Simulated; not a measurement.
# N2Sm2, PBE: a self-consistent calculation at fixed positions

Program: an electronic-structure code (development build), plane waves with its own PAW datasets. The cell is a known structure type with other elements put in, at an estimated volume. It was generated, and needn't be a real material.

## Input

Lengths are in Å, energies in eV and positions fractional. Keys for the starting density, mixing and convergence are left out.

```yaml
crystal:
  lattice:
    - [0.0, 5.09123509, 5.09123509]
    - [2.54561754, 0.0, 2.54561754]
    - [2.54561754, 2.54561754, 0.0]
  atoms:
    - { symbol: "N", position: [0.25, 0.5, 0.5] }
    - { symbol: "N", position: [0.75, 0.5, 0.5] }
    - { symbol: Sm, position: [0.0, 0.0, 0.0], spin: 5.0 }
    - { symbol: Sm, position: [0.5, 0.0, 0.0], spin: 5.0 }
kpoints:
  mp_grid: { grid: [3, 6, 6], shift: [0.0, 0.0, 0.0] }
magnetization:
  spin_polarized: true
scf:
  occupations: { method: fermi_dirac, width: 0.012 }
hamiltonian:
  pseudopotentials: { kind: paw }
  xc: pbe
basis:
  ecutwfc: 420
```

## Result

- Free energy: -17261.3882 eV per cell, -4315.3470 eV per atom (its zero depends on the PAW datasets)
- Energy extrapolated to zero smearing: -17261.3844 eV per cell
- Valence electrons: 42
- k-points at the start of the run: 56 (the crystal's symmetry wasn't imposed)
- Spin: collinear
- Total spin moment of the cell: about 10.0 μB

Electrons near each atom are the smooth valence density's integral over a sphere (radii in Å: N 1.02, Sm 1.40). The spheres may overlap, only waves up to 11 Å⁻¹ are summed, and the values aren't ionic charges. The spin moments are the program's own, from other spheres that don't overlap.

| Atom | Electrons | Spin moment, μB |
|---|---|---|
| N 1 | 4.73 | -0.33 |
| N 2 | 4.73 | -0.33 |
| Sm 3 | 13.75 | 5.09 |
| Sm 4 | 13.75 | 5.09 |

Long-wave Fourier components of the smooth valence density, as its integral over the cell times exp(-iG·r), in electrons:

| h k l | d, Å | Re | Im |
|---|---|---|---|
| 2 0 0 | 2.939 | 10.2 | 0.00 |
| 2 1 1 | 2.939 | 10.2 | 0.00 |
| 0 0 1 | 2.939 | 10.2 | 0.00 |
| 0 1 0 | 2.939 | 10.2 | 0.00 |
| 2 0 1 | 2.546 | 20.5 | 0.00 |
| 2 1 0 | 2.546 | 20.5 | 0.00 |
| 0 1 1 | 2.546 | 20.5 | 0.00 |
| 4 1 1 | 1.800 | 11.4 | 0.00 |
| 2 0 -1 | 1.800 | 11.4 | 0.00 |
| 2 -1 0 | 1.800 | 11.4 | 0.00 |
| 0 1 -1 | 1.800 | 11.4 | 0.00 |
| 2 1 2 | 1.800 | 11.4 | 0.00 |
| 2 2 1 | 1.800 | 11.4 | 0.00 |
| 1 1 2 | 1.721 | -0.02 | 0.00 |

This state isn't known to be the ground state. An open f shell has many self-consistent states, and a run often ends in a higher one.
